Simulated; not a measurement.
# Si, PBE: a self-consistent calculation at fixed positions

Program: an electronic-structure code (development build), plane waves with its own PAW datasets. The cell is a known structure type with other elements put in, at an estimated volume. It was generated, and needn't be a real material.

## Input

Lengths are in Å, energies in eV and positions fractional. Keys for the starting density, mixing and convergence are left out.

```yaml
crystal:
  lattice:
    - [-1.656829, 1.656829, 1.364151]
    - [1.656829, -1.656829, 1.364151]
    - [1.656829, 1.656829, -1.364151]
  atoms:
    - { symbol: Si, position: [0.0, 0.0, 0.0] }
kpoints:
  mp_grid: { grid: [8, 8, 8], shift: [0.5, 0.5, 0.5] }
magnetization:
  spin_polarized: false
scf:
  occupations: { method: fermi_dirac, width: 0.013 }
  lower_state_search: "off"
hamiltonian:
  pseudopotentials: { kind: paw }
  xc: pbe
basis:
  ecutwfc: 420
```

## Result

- Free energy: -635.3063 eV per cell, -635.3063 eV per atom (its zero depends on the PAW datasets)
- Energy extrapolated to zero smearing: -635.3061 eV per cell
- Valence electrons: 4
- k-points at the start of the run: 56
- Spin: not polarised

Electrons near each atom are the smooth valence density's integral over a sphere (radii in Å: Si 1.40). The spheres may overlap, only waves up to 11 Å⁻¹ are summed, and the values aren't ionic charges.

| Atom | Electrons |
|---|---|
| Si 1 | 3.33 |

Long-wave Fourier components of the smooth valence density, as its integral over the cell times exp(-iG·r), in electrons:

| h k l | d, Å | Re | Im |
|---|---|---|---|
| 1 -1 0 | 2.343 | 0.33 | 0.00 |
| 0 0 1 | 2.343 | 0.33 | 0.00 |
| 0 1 0 | 2.106 | 0.09 | 0.00 |
| 0 1 -1 | 2.106 | 0.09 | 0.00 |
| 1 0 0 | 2.106 | 0.09 | 0.00 |
| 1 0 -1 | 2.106 | 0.09 | 0.00 |
| 1 -1 1 | 1.657 | -0.18 | 0.00 |
| 1 -1 -1 | 1.657 | -0.18 | 0.00 |
| 1 1 -1 | 1.364 | -0.14 | 0.00 |
| 0 1 1 | 1.302 | -0.12 | 0.00 |
| 0 1 -2 | 1.302 | -0.12 | 0.00 |
| 1 0 1 | 1.302 | -0.12 | 0.00 |
| 1 0 -2 | 1.302 | -0.12 | 0.00 |
| 1 -2 0 | 1.302 | -0.12 | 0.00 |

This state isn't known to be the ground state.
